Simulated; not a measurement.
# H8Cl2N4ZnI2Na2O4F4, r2SCAN: a self-consistent calculation at fixed positions

Program: an electronic-structure code (development build), plane waves with its own PAW datasets. The cell is a stack of two films. It was generated, and needn't be a real material.

## Input

Lengths are in Å, energies in eV and positions fractional. Keys for the starting density, mixing and convergence are left out.

```yaml
crystal:
  lattice:
    - [6.646654, -0.012604, -0.06238]
    - [0.404815, 4.452062, 0.013733]
    - [-0.107362, 0.044593, 11.568428]
  atoms:
    - { symbol: H, position: [0.7015, 0.359808, 0.336477] }
    - { symbol: H, position: [0.342981, 0.343138, 0.207463] }
    - { symbol: H, position: [0.637862, 0.240128, 0.061765] }
    - { symbol: H, position: [0.997644, 0.258049, 0.204004] }
    - { symbol: Cl, position: [0.990499, 0.868618, 0.323342] }
    - { symbol: Cl, position: [0.360583, 0.73708, 0.090617] }
    - { symbol: "N", position: [0.553708, 0.489966, 0.302736] }
    - { symbol: "N", position: [0.447188, 0.220696, 0.268597] }
    - { symbol: "N", position: [0.794227, 0.11646, 0.106528] }
    - { symbol: "N", position: [0.893851, 0.375546, 0.146456] }
    - { symbol: H, position: [0.444747, 0.579755, 0.360955] }
    - { symbol: H, position: [0.321536, 0.202989, 0.309571] }
    - { symbol: H, position: [0.905037, 0.031918, 0.04818] }
    - { symbol: H, position: [0.02614, 0.3844, 0.094283] }
    - { symbol: Zn, position: [0.680707, 0.815625, 0.203312] }
    - { symbol: I, position: [0.823951, 0.335247, 0.59915] }
    - { symbol: I, position: [0.326638, 0.258554, 0.626289] }
    - { symbol: Na, position: [0.070713, 0.774063, 0.876027] }
    - { symbol: Na, position: [0.568476, 0.786319, 0.877693] }
    - { symbol: O, position: [0.012663, 0.497182, 0.50758] }
    - { symbol: O, position: [0.509428, 0.097139, 0.712705] }
    - { symbol: O, position: [0.136805, 0.093412, 0.713694] }
    - { symbol: O, position: [0.624773, 0.491837, 0.509611] }
    - { symbol: F, position: [0.827692, 0.011208, 0.967545] }
    - { symbol: F, position: [0.327755, 0.538453, 0.783589] }
    - { symbol: F, position: [0.324646, 0.984033, 0.480572] }
    - { symbol: F, position: [0.816319, 0.612933, 0.747407] }
kpoints:
  mp_grid: { grid: [3, 4, 2], shift: [0.5, 0.5, 0.0] }
magnetization:
  spin_polarized: false
scf:
  occupations: { method: fermi_dirac }
  lower_state_search: "off"
hamiltonian:
  pseudopotentials: { kind: paw }
  xc: r2scan
basis:
  ecutwfc: 500
```

## Result

- Free energy: -30695.6151 eV per cell, -1136.8746 eV per atom (its zero depends on the PAW datasets)
- Energy extrapolated to zero smearing: -30695.5524 eV per cell
- Valence electrons: 158
- k-points at the start of the run: 12
- Spin: not polarised

Electrons near each atom are the smooth valence density's integral over a sphere (radii in Å: H 0.66, Cl 1.28, N 1.02, Zn 1.40, I 1.40, Na 1.40, O 0.95, F 0.96). The spheres may overlap, only waves up to 11 Å⁻¹ are summed, and the values aren't ionic charges.

| Atom | Electrons |
|---|---|
| H 1 | 0.74 |
| H 2 | 0.86 |
| H 3 | 0.68 |
| H 4 | 0.91 |
| Cl 5 | 6.22 |
| Cl 6 | 6.23 |
| N 7 | 5.29 |
| N 8 | 5.40 |
| N 9 | 5.44 |
| N 10 | 5.39 |
| H 11 | 0.89 |
| H 12 | 1.05 |
| H 13 | 1.23 |
| H 14 | 0.87 |
| Zn 15 | 11.38 |
| I 16 | 15.68 |
| I 17 | 16.01 |
| Na 18 | 8.36 |
| Na 19 | 8.30 |
| O 20 | 5.63 |
| O 21 | 5.91 |
| O 22 | 5.73 |
| O 23 | 5.76 |
| F 24 | 6.93 |
| F 25 | 6.73 |
| F 26 | 6.66 |
| F 27 | 6.69 |

Long-wave Fourier components of the smooth valence density, as its integral over the cell times exp(-iG·r), in electrons:

| h k l | d, Å | Re | Im |
|---|---|---|---|
| 0 0 1 | 11.567 | -13.0 | 16.9 |
| 1 0 0 | 6.620 | -7.15 | 12.6 |
| 1 0 -1 | 5.794 | -11.5 | 6.60 |
| 0 0 2 | 5.783 | -13.7 | -22.9 |
| 1 0 1 | 5.698 | 17.3 | 14.2 |
| 0 1 0 | 4.453 | -1.61 | -4.58 |
| 1 0 -2 | 4.397 | 3.59 | 1.58 |
| 1 0 2 | 4.314 | 18.0 | 2.35 |
| 0 1 1 | 4.166 | 25.2 | 22.7 |
| 0 1 -1 | 4.145 | 7.74 | 35.3 |
| 1 1 0 | 3.857 | -6.24 | -5.73 |
| 0 0 3 | 3.856 | -8.36 | 16.0 |
| 1 1 -1 | 3.663 | 8.61 | 21.0 |
| 1 1 1 | 3.654 | 11.7 | 8.57 |

This state isn't known to be the ground state.
